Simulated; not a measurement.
# I8, PBE with spin-orbit coupling: a self-consistent calculation at fixed positions

Program: an electronic-structure code (development build), plane waves with its own PAW datasets. The cell is a known structure type with other elements put in, at an estimated volume, with no exact symmetry. It was generated, and needn't be a real material.

## Input

Lengths are in Å, energies in eV and positions fractional. Keys for the starting density, mixing and convergence are left out.

```yaml
crystal:
  lattice:
    - [6.29803999, -0.08022839, 0.00034377]
    - [-2.94028356, 7.61461139, 4.60301126]
    - [1.01248736, -3.87538011, 4.59698126]
  atoms:
    - { symbol: I, position: [0.017503, 0.17586, 0.865138] }
    - { symbol: I, position: [0.982162, 0.824791, 0.21021] }
    - { symbol: I, position: [0.300256, 0.174872, 0.177606] }
    - { symbol: I, position: [0.765915, 0.883694, 0.83292] }
    - { symbol: I, position: [0.275187, 0.44243, 0.724846] }
    - { symbol: I, position: [0.710843, 0.543139, 0.240641] }
    - { symbol: I, position: [0.223657, 0.818056, 0.469407] }
    - { symbol: I, position: [0.737293, 0.176889, 0.510936] }
kpoints:
  mp_grid: { grid: [3, 2, 3], shift: [0.5, 0.5, 0.0] }
magnetization:
  noncollinear: true
  spin_orbit: true
scf:
  occupations: { method: cold, width: 0.0556 }
hamiltonian:
  pseudopotentials: { kind: paw_fr }
  xc: pbe
basis:
  ecutwfc: 420
```

## Result

- Free energy: -60124.1179 eV per cell, -7515.5147 eV per atom (its zero depends on the PAW datasets)
- Energy extrapolated to zero smearing: -60124.1179 eV per cell
- Valence electrons: 136
- k-points at the start of the run: 9
- Spin: spinor wavefunctions, with every site's spin moment under 0.01 μB

Electrons near each atom are the smooth valence density's integral over a sphere (radii in Å: I 1.40). The spheres may overlap, only waves up to 11 Å⁻¹ are summed, and the values aren't ionic charges.

| Atom | Electrons |
|---|---|
| I 1 | 15.06 |
| I 2 | 15.20 |
| I 3 | 15.04 |
| I 4 | 15.15 |
| I 5 | 15.09 |
| I 6 | 15.06 |
| I 7 | 15.25 |
| I 8 | 15.04 |

Long-wave Fourier components of the smooth valence density, as its integral over the cell times exp(-iG·r), in electrons:

| h k l | d, Å | Re | Im |
|---|---|---|---|
| 0 1 0 | 8.762 | 16.6 | -4.81 |
| 0 0 1 | 5.934 | -3.56 | -5.43 |
| 1 0 0 | 5.917 | 21.0 | 0.64 |
| 1 -1 0 | 5.772 | 25.3 | -3.07 |
| 0 1 -1 | 5.302 | -11.0 | -6.53 |
| 1 -1 1 | 4.672 | -21.8 | 4.52 |
| 0 1 1 | 4.599 | 16.1 | -2.93 |
| 1 0 1 | 4.463 | 11.5 | 5.37 |
| 0 2 0 | 4.381 | -16.7 | 3.81 |
| 1 1 0 | 4.337 | 9.11 | 11.5 |
| 1 -2 0 | 4.170 | -26.7 | 2.87 |
| 1 0 -1 | 3.962 | 6.96 | 0.18 |
| 1 -2 1 | 3.850 | 29.1 | 11.6 |
| 0 2 -1 | 3.813 | 19.8 | -11.8 |

This state isn't known to be the ground state.
